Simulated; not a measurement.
# Ir2Si2La, PBE: a self-consistent calculation at fixed positions

Program: an electronic-structure code (development build), plane waves with its own PAW datasets. The cell is a slab in vacuum. It was generated, and needn't be a real material.

## Input

Lengths are in Å, energies in eV and positions fractional. Keys for the starting density, mixing and convergence are left out.

```yaml
crystal:
  lattice:
    - [4.180721, 0.0, 0.0]
    - [2.315413, 5.453806, 0.0]
    - [0.0, 0.0, 13.175046]
  atoms:
    - { symbol: Ir, position: [0.303294, 0.315252, 0.216548] }
    - { symbol: Ir, position: [0.740216, 0.419039, 0.093514] }
    - { symbol: Si, position: [0.741128, 0.474494, 0.250022] }
    - { symbol: Si, position: [0.468325, 0.207013, 0.039322] }
    - { symbol: La, position: [0.089406, 0.800186, 0.148393] }
kpoints:
  mp_grid: { grid: [5, 4, 1], shift: [0.0, 0.0, 0.0] }
magnetization:
  spin_polarized: false
scf:
  occupations: { method: fermi_dirac }
  lower_state_search: "off"
hamiltonian:
  pseudopotentials: { kind: paw }
  xc: pbe
basis:
  ecutwfc: 420
```

## Result

- Free energy: -31390.4840 eV per cell, -6278.0968 eV per atom (its zero depends on the PAW datasets)
- Energy extrapolated to zero smearing: -31390.4160 eV per cell
- Valence electrons: 53
- k-points at the start of the run: 11
- Spin: not polarised

Electrons near each atom are the smooth valence density's integral over a sphere (radii in Å: Ir 1.40, Si 1.40, La 1.40). The spheres may overlap, only waves up to 11 Å⁻¹ are summed, and the values aren't ionic charges.

| Atom | Electrons |
|---|---|
| Ir 1 | 16.28 |
| Ir 2 | 16.49 |
| Si 3 | 4.36 |
| Si 4 | 3.70 |
| La 5 | 8.28 |

Long-wave Fourier components of the smooth valence density, as its integral over the cell times exp(-iG·r), in electrons:

| h k l | d, Å | Re | Im |
|---|---|---|---|
| 0 0 1 | 13.175 | 26.9 | -38.2 |
| 0 0 2 | 6.588 | -10.8 | -29.8 |
| 0 1 0 | 5.454 | -18.0 | -15.9 |
| 0 1 1 | 5.039 | -21.0 | 6.29 |
| 0 1 -1 | 5.039 | 2.39 | -19.4 |
| 0 0 3 | 4.392 | -15.0 | -3.84 |
| 0 1 2 | 4.201 | -3.39 | 15.5 |
| 0 1 -2 | 4.201 | 8.30 | -5.21 |
| 1 1 0 | 3.956 | 1.62 | 1.49 |
| 1 0 0 | 3.848 | -1.96 | -0.90 |
| 1 1 1 | 3.789 | 9.25 | -1.65 |
| 1 1 -1 | 3.789 | 1.53 | -4.55 |
| 1 0 1 | 3.694 | -5.51 | 6.62 |
| 1 0 -1 | 3.694 | 4.68 | 4.40 |

This state isn't known to be the ground state.
